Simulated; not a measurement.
# ErS2Tl, a composed functional: a self-consistent calculation at fixed positions

Program: an electronic-structure code (development build), plane waves with its own PAW datasets. The cell is strained, with displaced atoms. It was generated, and needn't be a real material.

## Input

Lengths are in Å, energies in eV and positions fractional. Keys for the starting density, mixing and convergence are left out.

```yaml
crystal:
  lattice:
    - [1.970176, 3.416309, -0.011438]
    - [-1.96724, 3.414614, -0.007061]
    - [-0.009244, -2.297143, 7.436552]
  atoms:
    - { symbol: Er, position: [0.994013, 0.021098, 0.997685] }
    - { symbol: S, position: [0.320061, 0.219751, 0.806178] }
    - { symbol: S, position: [0.750377, 0.668194, 0.192635] }
    - { symbol: Tl, position: [0.465351, 0.517806, 0.480073] }
kpoints:
  mp_grid: { grid: [5, 5, 3], shift: [0.0, 0.0, 0.5] }
magnetization:
  spin_polarized: false
scf:
  occupations: { method: fermi_dirac, width: 0.1485 }
  lower_state_search: standard
hamiltonian:
  pseudopotentials: { kind: paw }
  xc: { exchange: r2scan, correlation: pbe }
basis:
  ecutwfc: 500
```

## Result

- Free energy: -25369.3274 eV per cell, -6342.3318 eV per atom (its zero depends on the PAW datasets)
- Energy extrapolated to zero smearing: -25369.0377 eV per cell
- Valence electrons: 47
- k-points at the start of the run: 38
- Spin: not polarised

Electrons near each atom are the smooth valence density's integral over a sphere (radii in Å: Er 1.40, S 1.32, Tl 1.40). The spheres may overlap, only waves up to 11 Å⁻¹ are summed, and the values aren't ionic charges.

| Atom | Electrons |
|---|---|
| Er 1 | 20.01 |
| S 2 | 5.43 |
| S 3 | 5.46 |
| Tl 4 | 11.15 |

Long-wave Fourier components of the smooth valence density, as its integral over the cell times exp(-iG·r), in electrons:

| h k l | d, Å | Re | Im |
|---|---|---|---|
| 0 0 1 | 7.430 | 12.5 | -1.09 |
| 0 0 2 | 3.715 | 18.9 | 2.50 |
| 1 1 -1 | 3.379 | 7.78 | -1.54 |
| 1 0 0 | 3.371 | 6.49 | -0.75 |
| 0 1 0 | 3.370 | 6.62 | -1.60 |
| 1 0 -1 | 3.267 | 16.8 | 2.42 |
| 0 1 -1 | 3.261 | 16.7 | -6.08 |
| 1 1 0 | 3.261 | 17.0 | -1.40 |
| 1 1 -2 | 2.919 | 25.6 | -2.11 |
| 0 1 1 | 2.908 | 24.9 | -0.03 |
| 1 0 1 | 2.904 | 24.6 | 2.04 |
| 1 0 -2 | 2.716 | 5.23 | 0.82 |
| 0 1 -2 | 2.710 | 5.36 | -0.84 |
| 1 1 1 | 2.704 | 4.46 | -2.91 |

This state isn't known to be the ground state.
